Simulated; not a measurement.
# O8V2Co2, PBE +U: a self-consistent calculation at fixed positions

Program: an electronic-structure code (development build), plane waves with its own PAW datasets. The cell is a known structure type with other elements put in, at an estimated volume. It was generated, and needn't be a real material.

## Input

Lengths are in Å, energies in eV and positions fractional. Keys for the starting density, mixing and convergence are left out.

```yaml
crystal:
  lattice:
    - [4.57702744, 0.0, 0.0]
    - [0.0, 5.57431244, 0.0]
    - [0.0, 0.0, 4.85313043]
  atoms:
    - { symbol: O, position: [0.254, 0.3757, 0.3939] }
    - { symbol: O, position: [0.746, 0.3757, 0.1061] }
    - { symbol: O, position: [0.746, 0.6243, 0.6061] }
    - { symbol: O, position: [0.254, 0.6243, 0.8939] }
    - { symbol: V, position: [0.0, 0.1773, 0.25] }
    - { symbol: V, position: [0.0, 0.8227, 0.75] }
    - { symbol: O, position: [0.2176, 0.108, 0.9321] }
    - { symbol: O, position: [0.7824, 0.108, 0.5679] }
    - { symbol: O, position: [0.7824, 0.892, 0.0679] }
    - { symbol: O, position: [0.2176, 0.892, 0.4321] }
    - { symbol: Co, position: [0.5, 0.6712, 0.25] }
    - { symbol: Co, position: [0.5, 0.3288, 0.75] }
kpoints:
  mp_grid: { grid: [4, 3, 4], shift: [0.0, 0.0, 0.5] }
magnetization:
  spin_polarized: true
scf:
  occupations: { method: fermi_dirac }
hamiltonian:
  pseudopotentials: { kind: paw }
  xc: pbe
  hubbard:
    projectors: all-electron-ortho-atomic
    sites: [{ species: Co, l: d, u: 4.26, j: 0.86 }]
basis:
  ecutwfc: 420
```

## Result

- Free energy: -20613.3180 eV per cell, -1717.7765 eV per atom (its zero depends on the PAW datasets)
- Energy extrapolated to zero smearing: -20613.2322 eV per cell
- Valence electrons: 108
- k-points at the start of the run: 24 (the crystal's symmetry wasn't imposed)
- Spin: collinear
- Total spin moment of the cell: about 4.1 μB

Electrons near each atom are the smooth valence density's integral over a sphere (radii in Å: O 0.95, V 1.40, Co 1.39). The spheres may overlap, only waves up to 11 Å⁻¹ are summed, and the values aren't ionic charges. The spin moments are the program's own, from other spheres that don't overlap.

| Atom | Electrons | Spin moment, μB |
|---|---|---|
| O 1 | 5.67 | -0.10 |
| O 2 | 5.67 | -0.11 |
| O 3 | 5.67 | -0.11 |
| O 4 | 5.67 | -0.10 |
| V 5 | 13.96 | 0.15 |
| V 6 | 13.96 | 0.15 |
| O 7 | 5.66 | -0.17 |
| O 8 | 5.66 | -0.17 |
| O 9 | 5.66 | -0.17 |
| O 10 | 5.66 | -0.17 |
| Co 11 | 16.55 | 2.28 |
| Co 12 | 16.55 | 2.28 |

Long-wave Fourier components of the smooth valence density, as its integral over the cell times exp(-iG·r), in electrons:

| h k l | d, Å | Re | Im |
|---|---|---|---|
| 0 1 0 | 5.574 | -3.18 | 0.00 |
| 1 0 0 | 4.577 | -4.67 | 0.01 |
| 0 1 1 | 3.660 | 3.68 | -0.02 |
| 0 1 -1 | 3.660 | -3.68 | -0.02 |
| 1 1 0 | 3.537 | 23.9 | 0.02 |
| 1 -1 0 | 3.537 | 23.9 | 0.02 |
| 1 1 1 | 2.859 | -34.3 | 0.03 |
| 1 1 -1 | 2.859 | 34.1 | 0.01 |
| 1 -1 1 | 2.859 | 34.3 | -0.03 |
| 1 -1 -1 | 2.859 | -34.1 | -0.01 |
| 0 2 0 | 2.787 | -18.9 | 0.00 |
| 0 0 2 | 2.427 | -22.3 | 0.00 |
| 0 2 1 | 2.417 | -13.9 | -0.02 |
| 0 2 -1 | 2.417 | 13.9 | -0.02 |

This state isn't known to be the ground state.
